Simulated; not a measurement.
# Na4Tl4, PBE: a self-consistent calculation at fixed positions

Program: an electronic-structure code (development build), plane waves with its own PAW datasets. The cell is a known structure type with other elements put in, then strained and with its atoms displaced. It was generated, and needn't be a real material.

## Input

Lengths are in Å, energies in eV and positions fractional. Keys for the starting density, mixing and convergence are left out.

```yaml
crystal:
  lattice:
    - [3.604416, 5.641193, -0.011635]
    - [3.844106, -5.800912, -0.118651]
    - [0.094408, -0.051673, -5.463454]
  atoms:
    - { symbol: Na, position: [0.385917, 0.662257, 0.750974] }
    - { symbol: Na, position: [0.615054, 0.374012, 0.243001] }
    - { symbol: Tl, position: [0.241841, 0.075141, 0.75328] }
    - { symbol: Tl, position: [0.71263, 0.901225, 0.275112] }
    - { symbol: Tl, position: [0.098417, 0.301558, 0.239718] }
    - { symbol: Tl, position: [0.863624, 0.692713, 0.741928] }
    - { symbol: Na, position: [0.792683, 0.140923, 0.758337] }
    - { symbol: Na, position: [0.180973, 0.802143, 0.260419] }
kpoints:
  mp_grid: { grid: [3, 3, 4], shift: [0.5, 0.0, 0.5] }
magnetization:
  spin_polarized: false
scf:
  occupations: { method: fermi_dirac }
  lower_state_search: "off"
hamiltonian:
  pseudopotentials: { kind: paw }
  xc: pbe
basis:
  ecutwfc: 420
```

## Result

- Free energy: -51722.7020 eV per cell, -6465.3377 eV per atom (its zero depends on the PAW datasets)
- Energy extrapolated to zero smearing: -51722.6390 eV per cell
- Valence electrons: 88
- k-points at the start of the run: 18
- Spin: not polarised

Electrons near each atom are the smooth valence density's integral over a sphere (radii in Å: Na 1.40, Tl 1.40). The spheres may overlap, only waves up to 11 Å⁻¹ are summed, and the values aren't ionic charges.

| Atom | Electrons |
|---|---|
| Na 1 | 8.26 |
| Na 2 | 8.22 |
| Tl 3 | 11.29 |
| Tl 4 | 11.30 |
| Tl 5 | 11.28 |
| Tl 6 | 11.31 |
| Na 7 | 8.29 |
| Na 8 | 8.28 |

Long-wave Fourier components of the smooth valence density, as its integral over the cell times exp(-iG·r), in electrons:

| h k l | d, Å | Re | Im |
|---|---|---|---|
| 0 1 0 | 6.359 | 9.23 | 3.83 |
| 1 0 0 | 6.120 | 7.46 | 2.15 |
| 1 -1 0 | 5.716 | 6.30 | 2.39 |
| 0 0 1 | 5.460 | -0.99 | 0.16 |
| 0 1 1 | 4.225 | -7.87 | 1.24 |
| 1 0 1 | 4.113 | 1.72 | -1.34 |
| 0 1 -1 | 4.065 | 5.31 | -6.92 |
| 1 0 -1 | 4.037 | -1.38 | -1.16 |
| 1 -1 -1 | 3.984 | -6.90 | -2.38 |
| 1 -1 1 | 3.914 | 5.96 | 2.07 |
| 1 1 0 | 3.720 | 3.15 | -2.17 |
| 1 -2 0 | 3.451 | -4.40 | 4.89 |
| 2 -1 0 | 3.336 | -3.79 | 1.24 |
| 0 2 0 | 3.179 | -14.5 | -1.19 |

This state isn't known to be the ground state.
